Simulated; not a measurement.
# Bi4Cu4Sb2Pt2La, a composed functional: a self-consistent calculation at fixed positions

Program: an electronic-structure code (development build), plane waves with its own PAW datasets. The cell is a stack of two films. It was generated, and needn't be a real material.

## Input

Lengths are in Å, energies in eV and positions fractional. Keys for the starting density, mixing and convergence are left out.

```yaml
crystal:
  lattice:
    - [4.909965, 0.014113, -0.003596]
    - [0.012737, 4.492916, 0.035376]
    - [-0.01028, 0.112052, 14.548125]
  atoms:
    - { symbol: Bi, position: [0.961644, 0.434293, 0.101882] }
    - { symbol: Bi, position: [0.460274, 0.451284, 0.462311] }
    - { symbol: Cu, position: [0.952559, 0.936274, 0.233814] }
    - { symbol: Cu, position: [0.471179, 0.958238, 0.32973] }
    - { symbol: Bi, position: [0.965457, 0.946224, 0.425234] }
    - { symbol: Bi, position: [0.458303, 0.941814, 0.132435] }
    - { symbol: Cu, position: [0.71187, 0.450048, 0.281646] }
    - { symbol: Cu, position: [0.20814, 0.451852, 0.283271] }
    - { symbol: Sb, position: [0.356664, 0.97707, 0.828495] }
    - { symbol: Sb, position: [0.367872, 0.97586, 0.638575] }
    - { symbol: Pt, position: [0.867319, 0.991739, 0.914924] }
    - { symbol: Pt, position: [0.385826, 0.473678, 0.917574] }
    - { symbol: La, position: [0.871009, 0.474778, 0.729434] }
kpoints:
  mp_grid: { grid: [4, 4, 2], shift: [0.5, 0.5, 0.5] }
magnetization:
  spin_polarized: false
scf:
  occupations: { method: methfessel_paxton, width: 0.1245 }
  lower_state_search: "off"
hamiltonian:
  pseudopotentials: { kind: paw }
  xc: { exchange: r2scan, correlation: pbesol }
basis:
  ecutwfc: 500
```

## Result

- Free energy: -120639.9654 eV per cell, -9279.9973 eV per atom (its zero depends on the PAW datasets)
- Energy extrapolated to zero smearing: -120639.9669 eV per cell
- Valence electrons: 213
- k-points at the start of the run: 16
- Spin: not polarised

Electrons near each atom are the smooth valence density's integral over a sphere (radii in Å: Bi 1.40, Cu 1.40, Sb 1.40, Pt 1.40, La 1.40). The spheres may overlap, only waves up to 11 Å⁻¹ are summed, and the values aren't ionic charges.

| Atom | Electrons |
|---|---|
| Bi 1 | 12.74 |
| Bi 2 | 12.79 |
| Cu 3 | 18.57 |
| Cu 4 | 18.57 |
| Bi 5 | 12.78 |
| Bi 6 | 12.73 |
| Cu 7 | 18.57 |
| Cu 8 | 18.54 |
| Sb 9 | 13.25 |
| Sb 10 | 13.13 |
| Pt 11 | 16.80 |
| Pt 12 | 16.89 |
| La 13 | 8.04 |

Long-wave Fourier components of the smooth valence density, as its integral over the cell times exp(-iG·r), in electrons:

| h k l | d, Å | Re | Im |
|---|---|---|---|
| 0 0 1 | 14.547 | 6.28 | -49.2 |
| 0 0 2 | 7.273 | -40.4 | 41.1 |
| 1 0 0 | 4.910 | -11.8 | -10.4 |
| 0 0 3 | 4.849 | 8.77 | 37.1 |
| 1 0 -1 | 4.654 | 0.35 | 15.5 |
| 1 0 1 | 4.650 | 23.2 | -6.55 |
| 0 1 0 | 4.492 | 16.3 | 1.31 |
| 0 1 1 | 4.311 | -0.67 | 8.68 |
| 0 1 -1 | 4.274 | -1.63 | -12.4 |
| 1 0 -2 | 4.072 | -7.57 | 11.6 |
| 1 0 2 | 4.067 | -4.07 | -13.7 |
| 0 1 2 | 3.849 | -2.25 | -2.03 |
| 0 1 -2 | 3.796 | -5.11 | -3.21 |
| 0 0 4 | 3.637 | -7.36 | 0.67 |

This state isn't known to be the ground state.
